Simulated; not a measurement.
# Cd2Br4In2Te2, LDA: a self-consistent calculation at fixed positions

Program: an electronic-structure code (development build), plane waves with its own PAW datasets. The cell is a stack of two films. It was generated, and needn't be a real material.

## Input

Lengths are in Å, energies in eV and positions fractional. Keys for the starting density, mixing and convergence are left out.

```yaml
crystal:
  lattice:
    - [4.036093, -0.038681, 0.018677]
    - [2.051545, -3.548017, -0.046059]
    - [0.092181, 0.31571, 19.961944]
  atoms:
    - { symbol: Cd, position: [0.68943, 0.8669, 0.151047] }
    - { symbol: Cd, position: [0.27333, 0.52364, 0.450862] }
    - { symbol: Br, position: [0.981941, 0.178429, 0.074581] }
    - { symbol: Br, position: [0.697911, 0.91448, 0.370285] }
    - { symbol: Br, position: [0.291234, 0.535875, 0.227612] }
    - { symbol: Br, position: [0.908567, 0.235015, 0.547935] }
    - { symbol: In, position: [0.649815, 0.448766, 0.678754] }
    - { symbol: In, position: [0.988872, 0.837936, 0.860737] }
    - { symbol: Te, position: [0.315673, 0.121381, 0.760672] }
    - { symbol: Te, position: [0.59056, 0.526889, 0.931812] }
kpoints:
  mp_grid: { grid: [5, 5, 1], shift: [0.0, 0.5, 0.5] }
magnetization:
  spin_polarized: false
scf:
  occupations: { method: fermi_dirac }
  lower_state_search: "off"
hamiltonian:
  pseudopotentials: { kind: paw }
  xc: lda
basis:
  ecutwfc: 420
```

## Result

- Free energy: -51584.0690 eV per cell, -5158.4069 eV per atom (its zero depends on the PAW datasets)
- Energy extrapolated to zero smearing: -51584.0371 eV per cell
- Valence electrons: 126
- k-points at the start of the run: 13
- Spin: not polarised

Electrons near each atom are the smooth valence density's integral over a sphere (radii in Å: Cd 1.40, Br 1.40, In 1.40, Te 1.40). The spheres may overlap, only waves up to 11 Å⁻¹ are summed, and the values aren't ionic charges.

| Atom | Electrons |
|---|---|
| Cd 1 | 18.64 |
| Cd 2 | 18.57 |
| Br 3 | 6.06 |
| Br 4 | 6.03 |
| Br 5 | 6.06 |
| Br 6 | 6.00 |
| In 7 | 11.50 |
| In 8 | 11.61 |
| Te 9 | 14.22 |
| Te 10 | 14.25 |

Long-wave Fourier components of the smooth valence density, as its integral over the cell times exp(-iG·r), in electrons:

| h k l | d, Å | Re | Im |
|---|---|---|---|
| 0 0 1 | 19.954 | 6.58 | 8.71 |
| 0 0 2 | 9.977 | -2.89 | 4.71 |
| 0 0 3 | 6.651 | -26.4 | -16.5 |
| 0 0 4 | 4.989 | -9.62 | 34.6 |
| 0 0 5 | 3.991 | -10.7 | 7.60 |
| 1 1 0 | 3.532 | 2.65 | 10.2 |
| 0 1 0 | 3.527 | -9.62 | 7.89 |
| 0 1 -1 | 3.492 | 0.65 | 14.1 |
| 1 1 -1 | 3.482 | -22.7 | -24.1 |
| 1 0 0 | 3.474 | -12.8 | 4.83 |
| 1 1 1 | 3.474 | 14.0 | 1.34 |
| 0 1 1 | 3.454 | 29.8 | 6.99 |
| 1 0 1 | 3.436 | 4.93 | 19.3 |
| 1 0 -1 | 3.409 | -6.88 | 19.1 |

This state isn't known to be the ground state.
